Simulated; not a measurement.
# Mg5Br10, RPBE: a self-consistent calculation at fixed positions

Program: an electronic-structure code (development build), plane waves with its own PAW datasets. The cell is a slab in vacuum. It was generated, and needn't be a real material.

## Input

Lengths are in Å, energies in eV and positions fractional. Keys for the starting density, mixing and convergence are left out.

```yaml
crystal:
  lattice:
    - [6.269789, 0.0, 0.0]
    - [0.00706, -3.783155, 0.0]
    - [0.0, 0.0, 32.42378359]
  atoms:
    - { symbol: Mg, position: [0.99502, 0.758983, 0.29583926] }
    - { symbol: Mg, position: [0.01467, 0.244755, 0.39562255] }
    - { symbol: Mg, position: [0.011017, 0.748057, 0.49973358] }
    - { symbol: Mg, position: [0.008818, 0.248693, 0.60216955] }
    - { symbol: Mg, position: [0.028365, 0.754838, 0.70630548] }
    - { symbol: Br, position: [0.750831, 0.249486, 0.3306568] }
    - { symbol: Br, position: [0.760472, 0.741223, 0.43107079] }
    - { symbol: Br, position: [0.77949, 0.283275, 0.53454489] }
    - { symbol: Br, position: [0.783797, 0.741531, 0.63375264] }
    - { symbol: Br, position: [0.768783, 0.300789, 0.73784676] }
    - { symbol: Br, position: [0.246488, 0.230945, 0.26215324] }
    - { symbol: Br, position: [0.238889, 0.740843, 0.36516388] }
    - { symbol: Br, position: [0.246297, 0.277297, 0.4672467] }
    - { symbol: Br, position: [0.263306, 0.762135, 0.56837768] }
    - { symbol: Br, position: [0.274529, 0.292509, 0.66777313] }
kpoints:
  mp_grid: { grid: [3, 5, 1], shift: [0.0, 0.0, 0.0] }
magnetization:
  spin_polarized: false
scf:
  occupations: { method: gaussian, width: 0.064 }
  lower_state_search: "off"
hamiltonian:
  pseudopotentials: { kind: paw }
  xc: rpbe
efield:
  axis: 3
  dipole_correction: true
basis:
  ecutwfc: 420
```

## Result

- Free energy: -37548.6909 eV per cell, -2503.2461 eV per atom (its zero depends on the PAW datasets)
- Energy extrapolated to zero smearing: -37548.6909 eV per cell
- Valence electrons: 120
- k-points at the start of the run: 8
- Spin: not polarised

Electrons near each atom are the smooth valence density's integral over a sphere (radii in Å: Mg 1.40, Br 1.40). The spheres may overlap, only waves up to 11 Å⁻¹ are summed, and the values aren't ionic charges.

| Atom | Electrons |
|---|---|
| Mg 1 | 8.79 |
| Mg 2 | 8.95 |
| Mg 3 | 8.95 |
| Mg 4 | 8.97 |
| Mg 5 | 8.74 |
| Br 6 | 6.15 |
| Br 7 | 6.15 |
| Br 8 | 6.19 |
| Br 9 | 6.18 |
| Br 10 | 6.09 |
| Br 11 | 6.09 |
| Br 12 | 6.19 |
| Br 13 | 6.18 |
| Br 14 | 6.16 |
| Br 15 | 6.13 |

Long-wave Fourier components of the smooth valence density, as its integral over the cell times exp(-iG·r), in electrons:

| h k l | d, Å | Re | Im |
|---|---|---|---|
| 0 0 1 | 32.424 | -74.6 | -0.09 |
| 0 0 2 | 16.212 | -2.29 | 0.11 |
| 0 0 3 | 10.808 | 24.3 | 0.30 |
| 0 0 4 | 8.106 | 1.74 | -1.06 |
| 0 0 5 | 6.485 | -13.2 | 1.25 |
| 1 0 0 | 6.270 | 46.7 | -3.37 |
| 1 0 1 | 6.156 | -35.8 | 2.19 |
| 1 0 -1 | 6.156 | -23.2 | 2.16 |
| 1 0 2 | 5.848 | -2.07 | 0.45 |
| 1 0 -2 | 5.848 | 0.72 | -0.53 |
| 1 0 3 | 5.423 | 17.0 | -1.00 |
| 1 0 -3 | 5.423 | 3.29 | -0.31 |
| 0 0 6 | 5.404 | -3.01 | -0.31 |
| 1 0 4 | 4.959 | 4.20 | -1.17 |

This state isn't known to be the ground state.
